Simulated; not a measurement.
# Ba2Fe4S6Se, PBE: a self-consistent calculation at fixed positions

Program: an electronic-structure code (development build), plane waves with its own PAW datasets. The cell is a crystal's, with a point defect. It was generated, and needn't be a real material.

## Input

Lengths are in Å, energies in eV and positions fractional. Keys for the starting density, mixing and convergence are left out.

```yaml
crystal:
  lattice:
    - [4.616123, 5.854847, -0.031107]
    - [4.567605, -5.816861, 0.021475]
    - [0.005796, 0.024775, -5.523772]
  atoms:
    - { symbol: Ba, position: [0.695008, 0.287346, 0.724901] }
    - { symbol: Ba, position: [0.294807, 0.695951, 0.254089] }
    - { symbol: Fe, position: [0.85763, 0.83766, 0.992947] }
    - { symbol: Fe, position: [0.160616, 0.163689, 0.4825] }
    - { symbol: Fe, position: [0.168731, 0.173716, 0.990044] }
    - { symbol: Fe, position: [0.810928, 0.838875, 0.495478] }
    - { symbol: S, position: [0.596038, 0.820748, 0.737715] }
    - { symbol: S, position: [0.429153, 0.173188, 0.245588] }
    - { symbol: S, position: [0.819088, 0.606408, 0.227374] }
    - { symbol: S, position: [0.181083, 0.440954, 0.75305] }
    - { symbol: S, position: [0.09198, 0.911245, 0.737669] }
    - { symbol: S, position: [0.883561, 0.112714, 0.233382] }
    - { symbol: Se, position: [0.019465, 0.595023, 0.635743] }
kpoints:
  mp_grid: { grid: [3, 3, 3], shift: [0.5, 0.5, 0.0] }
magnetization:
  spin_polarized: false
scf:
  occupations: { method: fermi_dirac }
  lower_state_search: "off"
hamiltonian:
  pseudopotentials: { kind: paw }
  xc: pbe
total_charge: -1
basis:
  ecutwfc: 420
```

## Result

- Free energy: -40698.7688 eV per cell, -3130.6745 eV per atom (its zero depends on the PAW datasets)
- Energy extrapolated to zero smearing: -40698.5353 eV per cell
- Valence electrons: 137
- k-points at the start of the run: 14
- Spin: not polarised

Electrons near each atom are the smooth valence density's integral over a sphere (radii in Å: Ba 1.40, Fe 1.40, S 1.32, Se 1.40). The spheres may overlap, only waves up to 11 Å⁻¹ are summed, and the values aren't ionic charges.

| Atom | Electrons |
|---|---|
| Ba 1 | 7.36 |
| Ba 2 | 7.37 |
| Fe 3 | 16.04 |
| Fe 4 | 15.63 |
| Fe 5 | 15.65 |
| Fe 6 | 16.05 |
| S 7 | 5.49 |
| S 8 | 5.30 |
| S 9 | 5.49 |
| S 10 | 5.78 |
| S 11 | 5.64 |
| S 12 | 5.34 |
| Se 13 | 15.73 |

Long-wave Fourier components of the smooth valence density, as its integral over the cell times exp(-iG·r), in electrons:

| h k l | d, Å | Re | Im |
|---|---|---|---|
| 1 0 0 | 7.246 | 43.6 | -0.74 |
| 0 1 0 | 7.188 | 17.8 | 8.18 |
| 1 -1 0 | 5.835 | 37.3 | -4.39 |
| 0 0 1 | 5.524 | -9.81 | 9.97 |
| 1 1 0 | 4.592 | -30.3 | 11.5 |
| 1 0 1 | 4.408 | -6.80 | 8.69 |
| 0 1 -1 | 4.388 | 9.74 | 3.19 |
| 1 0 -1 | 4.378 | -3.00 | -11.4 |
| 0 1 1 | 4.372 | 2.34 | -13.2 |
| 1 -1 1 | 4.030 | 10.7 | -8.00 |
| 1 -1 -1 | 3.994 | 6.09 | 8.36 |
| 2 0 0 | 3.623 | -18.7 | -4.71 |
| 0 2 0 | 3.594 | -26.0 | -12.5 |
| 2 -1 0 | 3.593 | 20.9 | -3.30 |

This state isn't known to be the ground state.
